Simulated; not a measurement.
# Ba4Ge2Ga2N2, a composed functional: a self-consistent calculation at fixed positions

Program: an electronic-structure code (development build), plane waves with its own PAW datasets. The cell is a known structure type with other elements put in, at an estimated volume, with no exact symmetry. It was generated, and needn't be a real material.

## Input

Lengths are in Å, energies in eV and positions fractional. Keys for the starting density, mixing and convergence are left out.

```yaml
crystal:
  lattice:
    - [7.34421093, -0.00426886, 0.08340475]
    - [-0.00247863, 4.17369061, 0.03318457]
    - [-2.95051089, 0.07124471, 8.69117777]
  atoms:
    - { symbol: Ba, position: [0.821681, 0.22646, 0.078004] }
    - { symbol: Ba, position: [0.219608, 0.722702, 0.995418] }
    - { symbol: Ba, position: [0.805725, 0.215756, 0.601597] }
    - { symbol: Ba, position: [0.173847, 0.734034, 0.378979] }
    - { symbol: Ge, position: [0.342661, 0.218411, 0.72185] }
    - { symbol: Ge, position: [0.653826, 0.726708, 0.302268] }
    - { symbol: Ga, position: [0.461063, 0.245608, 0.232925] }
    - { symbol: Ga, position: [0.552005, 0.781255, 0.75916] }
    - { symbol: "N", position: [0.172123, 0.229468, 0.164453] }
    - { symbol: "N", position: [0.824758, 0.753154, 0.825383] }
kpoints:
  mp_grid: { grid: [3, 4, 2], shift: [0.0, 0.5, 0.0] }
magnetization:
  spin_polarized: false
scf:
  occupations: { method: fermi_dirac }
  lower_state_search: "off"
hamiltonian:
  pseudopotentials: { kind: paw }
  xc:
    exchange: { pbe: { weight: 1.0, kappa: 0.819, mu: 0.1103 } }
    correlation: { pbe: { weight: 1.0, beta: 0.0765 } }
basis:
  ecutwfc: 420
```

## Result

- Free energy: -40027.6792 eV per cell, -4002.7679 eV per atom (its zero depends on the PAW datasets)
- Energy extrapolated to zero smearing: -40027.6518 eV per cell
- Valence electrons: 104
- k-points at the start of the run: 12
- Spin: not polarised

Electrons near each atom are the smooth valence density's integral over a sphere (radii in Å: Ba 1.40, Ge 1.40, Ga 1.40, N 1.02). The spheres may overlap, only waves up to 11 Å⁻¹ are summed, and the values aren't ionic charges.

| Atom | Electrons |
|---|---|
| Ba 1 | 7.42 |
| Ba 2 | 7.46 |
| Ba 3 | 7.37 |
| Ba 4 | 7.37 |
| Ge 5 | 12.84 |
| Ge 6 | 12.98 |
| Ga 7 | 12.26 |
| Ga 8 | 12.30 |
| N 9 | 4.73 |
| N 10 | 4.62 |

Long-wave Fourier components of the smooth valence density, as its integral over the cell times exp(-iG·r), in electrons:

| h k l | d, Å | Re | Im |
|---|---|---|---|
| 0 0 1 | 8.723 | 3.22 | -3.79 |
| 1 0 0 | 6.981 | -21.9 | 0.58 |
| 1 0 -1 | 6.529 | 2.61 | -1.94 |
| 1 0 1 | 4.775 | 5.07 | -5.30 |
| 0 0 2 | 4.362 | -34.8 | -2.54 |
| 1 0 -2 | 4.357 | 34.2 | 0.96 |
| 0 1 0 | 4.173 | 4.06 | 0.00 |
| 0 1 1 | 3.788 | -2.54 | 4.09 |
| 0 1 -1 | 3.741 | 2.40 | -7.02 |
| 2 0 -1 | 3.656 | 16.2 | 3.83 |
| 1 1 0 | 3.588 | -15.0 | -0.67 |
| 1 -1 0 | 3.576 | 11.4 | 0.25 |
| 1 -1 -1 | 3.530 | 3.72 | 0.97 |
| 1 1 -1 | 3.503 | -2.66 | 7.63 |

This state isn't known to be the ground state.
